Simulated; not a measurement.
# Sm4As4Te3Re, PBE: a self-consistent calculation at fixed positions

Program: an electronic-structure code (development build), plane waves with its own PAW datasets. The cell is a crystal's, with a point defect. It was generated, and needn't be a real material.

## Input

Lengths are in Å, energies in eV and positions fractional. Keys for the starting density, mixing and convergence are left out.

```yaml
crystal:
  lattice:
    - [7.552748, 0.074963, 0.078352]
    - [0.040169, 4.07295, 0.019453]
    - [0.102759, 0.047612, 9.832965]
  atoms:
    - { symbol: Sm, position: [0.228199, 0.188174, 0.329609] }
    - { symbol: Sm, position: [0.281808, 0.777242, 0.857391] }
    - { symbol: Sm, position: [0.702259, 0.235627, 0.135168] }
    - { symbol: Sm, position: [0.784671, 0.673447, 0.658425] }
    - { symbol: As, position: [0.087531, 0.239055, 0.03241] }
    - { symbol: As, position: [0.443311, 0.701365, 0.537549] }
    - { symbol: As, position: [0.608327, 0.27791, 0.457503] }
    - { symbol: As, position: [0.89867, 0.727169, 0.957667] }
    - { symbol: Te, position: [0.125146, 0.234728, 0.644338] }
    - { symbol: Te, position: [0.422397, 0.764704, 0.151729] }
    - { symbol: Re, position: [0.568238, 0.278605, 0.843971] }
    - { symbol: Te, position: [0.892631, 0.807407, 0.348972] }
kpoints:
  mp_grid: { grid: [3, 5, 2], shift: [0.0, 0.5, 0.0] }
magnetization:
  spin_polarized: false
scf:
  occupations: { method: fermi_dirac }
  lower_state_search: "off"
hamiltonian:
  pseudopotentials: { kind: paw }
  xc: pbe
basis:
  ecutwfc: 420
```

## Result

- Free energy: -84198.7879 eV per cell, -7016.5657 eV per atom (its zero depends on the PAW datasets)
- Energy extrapolated to zero smearing: -84197.3438 eV per cell
- Valence electrons: 187
- k-points at the start of the run: 16
- Spin: not polarised

Electrons near each atom are the smooth valence density's integral over a sphere (radii in Å: Sm 1.40, As 1.40, Te 1.40, Re 1.40). The spheres may overlap, only waves up to 11 Å⁻¹ are summed, and the values aren't ionic charges.

| Atom | Electrons |
|---|---|
| Sm 1 | 13.75 |
| Sm 2 | 13.80 |
| Sm 3 | 13.80 |
| Sm 4 | 13.76 |
| As 5 | 14.04 |
| As 6 | 14.14 |
| As 7 | 14.17 |
| As 8 | 14.02 |
| Te 9 | 14.17 |
| Te 10 | 14.31 |
| Re 11 | 13.34 |
| Te 12 | 14.18 |

Long-wave Fourier components of the smooth valence density, as its integral over the cell times exp(-iG·r), in electrons:

| h k l | d, Å | Re | Im |
|---|---|---|---|
| 0 0 1 | 9.831 | 2.52 | -0.61 |
| 1 0 0 | 7.550 | -6.36 | 2.00 |
| 1 0 1 | 6.049 | 13.4 | -1.84 |
| 1 0 -1 | 5.929 | 9.20 | -4.22 |
| 0 0 2 | 4.915 | 12.9 | -0.47 |
| 1 0 2 | 4.159 | 5.26 | 8.32 |
| 1 0 -2 | 4.081 | -3.25 | 2.64 |
| 0 1 0 | 4.072 | -0.11 | -0.55 |
| 2 0 0 | 3.775 | -2.95 | -1.92 |
| 0 1 1 | 3.775 | -4.83 | -11.7 |
| 0 1 -1 | 3.750 | 11.9 | 13.3 |
| 1 1 0 | 3.614 | 2.03 | -11.2 |
| 1 -1 0 | 3.555 | 12.6 | -9.18 |
| 2 0 1 | 3.549 | 9.44 | 2.69 |

This state isn't known to be the ground state.
